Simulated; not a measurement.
# Pd2Si2Th, PBE0: a self-consistent calculation at fixed positions

Program: an electronic-structure code (development build), plane waves with its own PAW datasets. The cell is strained, with displaced atoms. It was generated, and needn't be a real material.

## Input

Lengths are in Å, energies in eV and positions fractional. Keys for the starting density, mixing and convergence are left out.

```yaml
crystal:
  lattice:
    - [0.010559, 4.255832, -0.035838]
    - [4.258074, 0.010559, 0.03043]
    - [2.098268, 2.17565, -5.069203]
  atoms:
    - { symbol: Pd, position: [0.74496, 0.247266, 0.4993] }
    - { symbol: Pd, position: [0.311747, 0.793129, 0.461762] }
    - { symbol: Si, position: [0.337628, 0.438273, 0.21096] }
    - { symbol: Si, position: [0.656624, 0.614805, 0.708425] }
    - { symbol: Th, position: [0.049752, 0.037071, 0.046932] }
kpoints:
  mp_grid: { grid: [3, 3, 2], shift: [0, 0, 0] }
magnetization:
  spin_polarized: false
scf:
  occupations: { method: fermi_dirac }
hamiltonian:
  pseudopotentials: { kind: paw }
  xc: pbe0
basis:
  ecutwfc: 420
```

## Result

The hybrid ran on the mesh above. Its free energy and density were then corrected to a 5×5×4 mesh, by adding the change that a PBE run showed between the two meshes.

- Free energy: -28458.4071 eV per cell, -5691.6814 eV per atom (its zero depends on the PAW datasets)
- Valence electrons: 56
- k-points at the start of the run: 10
- Spin: not polarised

Electrons near each atom are the smooth valence density's integral over a sphere (radii in Å: Pd 1.40, Si 1.40, Th 1.40). The spheres may overlap, only waves up to 11 Å⁻¹ are summed, and the values aren't ionic charges.

| Atom | Electrons |
|---|---|
| Pd 1 | 17.68 |
| Pd 2 | 17.63 |
| Si 3 | 3.70 |
| Si 4 | 3.68 |
| Th 5 | 8.53 |

Long-wave Fourier components of the smooth valence density, as its integral over the cell times exp(-iG·r), in electrons:

| h k l | d, Å | Re | Im |
|---|---|---|---|
| 0 0 1 | 5.066 | -22.8 | -6.02 |
| 1 0 1 | 3.947 | 4.24 | -4.48 |
| 0 1 0 | 3.945 | 6.47 | -1.37 |
| 0 1 1 | 3.905 | 2.33 | -3.13 |
| 1 0 0 | 3.900 | -2.19 | -0.90 |
| 1 1 1 | 3.018 | -17.9 | 1.66 |
| 1 -1 0 | 3.002 | -17.7 | 1.31 |
| 1 0 2 | 2.667 | 2.87 | -1.81 |
| 0 1 -1 | 2.664 | -1.84 | 1.22 |
| 0 1 2 | 2.628 | 0.93 | -1.83 |
| 1 0 -1 | 2.624 | 10.2 | -2.30 |
| 1 -1 1 | 2.608 | 23.5 | 0.73 |
| 1 1 2 | 2.595 | 21.4 | -3.59 |
| 1 1 0 | 2.590 | 20.5 | -7.08 |

This state isn't known to be the ground state.
